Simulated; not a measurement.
# O8Nb2In2, PBEsol: a self-consistent calculation at fixed positions

Program: an electronic-structure code (development build), plane waves with its own PAW datasets. The cell is a known structure type with other elements put in, at an estimated volume. It was generated, and needn't be a real material.

## Input

Lengths are in Å, energies in eV and positions fractional. Keys for the starting density, mixing and convergence are left out.

```yaml
crystal:
  lattice:
    - [4.886819, 0.0, 0.0]
    - [0.0, 5.842765, 0.0]
    - [-0.129762, 0.0, 5.215929]
  atoms:
    - { symbol: O, position: [0.23977, 0.11908, 0.59863] }
    - { symbol: O, position: [0.76023, 0.11908, 0.90137] }
    - { symbol: O, position: [0.76023, 0.88092, 0.40137] }
    - { symbol: O, position: [0.23977, 0.88092, 0.09863] }
    - { symbol: O, position: [0.28482, 0.39701, 0.06319] }
    - { symbol: O, position: [0.71518, 0.39701, 0.43681] }
    - { symbol: O, position: [0.71518, 0.60299, 0.93681] }
    - { symbol: O, position: [0.28482, 0.60299, 0.56319] }
    - { symbol: Nb, position: [0.5, 0.67397, 0.25] }
    - { symbol: Nb, position: [0.5, 0.32603, 0.75] }
    - { symbol: In, position: [0.0, 0.17845, 0.25] }
    - { symbol: In, position: [0.0, 0.82155, 0.75] }
kpoints:
  mp_grid: { grid: [4, 3, 4], shift: [0.5, 0.5, 0.5] }
magnetization:
  spin_polarized: false
scf:
  occupations: { method: fermi_dirac }
  lower_state_search: "off"
hamiltonian:
  pseudopotentials: { kind: paw }
  xc: pbesol
basis:
  ecutwfc: 420
```

## Result

- Free energy: -24535.5303 eV per cell, -2044.6275 eV per atom (its zero depends on the PAW datasets)
- Energy extrapolated to zero smearing: -24535.5303 eV per cell
- Valence electrons: 100
- k-points at the start of the run: 16
- Spin: not polarised

Electrons near each atom are the smooth valence density's integral over a sphere (radii in Å: O 0.95, Nb 1.40, In 1.40). The spheres may overlap, only waves up to 11 Å⁻¹ are summed, and the values aren't ionic charges.

| Atom | Electrons |
|---|---|
| O 1 | 5.71 |
| O 2 | 5.71 |
| O 3 | 5.71 |
| O 4 | 5.71 |
| O 5 | 5.72 |
| O 6 | 5.72 |
| O 7 | 5.72 |
| O 8 | 5.72 |
| Nb 9 | 11.92 |
| Nb 10 | 11.92 |
| In 11 | 11.55 |
| In 12 | 11.55 |

Long-wave Fourier components of the smooth valence density, as its integral over the cell times exp(-iG·r), in electrons:

| h k l | d, Å | Re | Im |
|---|---|---|---|
| 0 1 0 | 5.843 | -1.66 | 0.00 |
| 1 0 0 | 4.885 | -2.34 | 0.00 |
| 0 1 1 | 3.891 | 1.91 | 0.00 |
| 0 1 -1 | 3.891 | -1.91 | 0.00 |
| 1 1 0 | 3.748 | 19.4 | 0.00 |
| 1 -1 0 | 3.748 | 19.4 | 0.00 |
| 1 1 -1 | 3.071 | 24.5 | 0.00 |
| 1 -1 -1 | 3.071 | -24.5 | 0.00 |
| 1 1 1 | 3.017 | -23.7 | 0.00 |
| 1 -1 1 | 3.017 | 23.7 | 0.00 |
| 0 2 0 | 2.921 | -10.5 | 0.00 |
| 0 0 2 | 2.608 | -7.83 | 0.00 |
| 0 2 1 | 2.549 | -4.02 | 0.00 |
| 0 2 -1 | 2.549 | 4.02 | 0.00 |

This state isn't known to be the ground state.
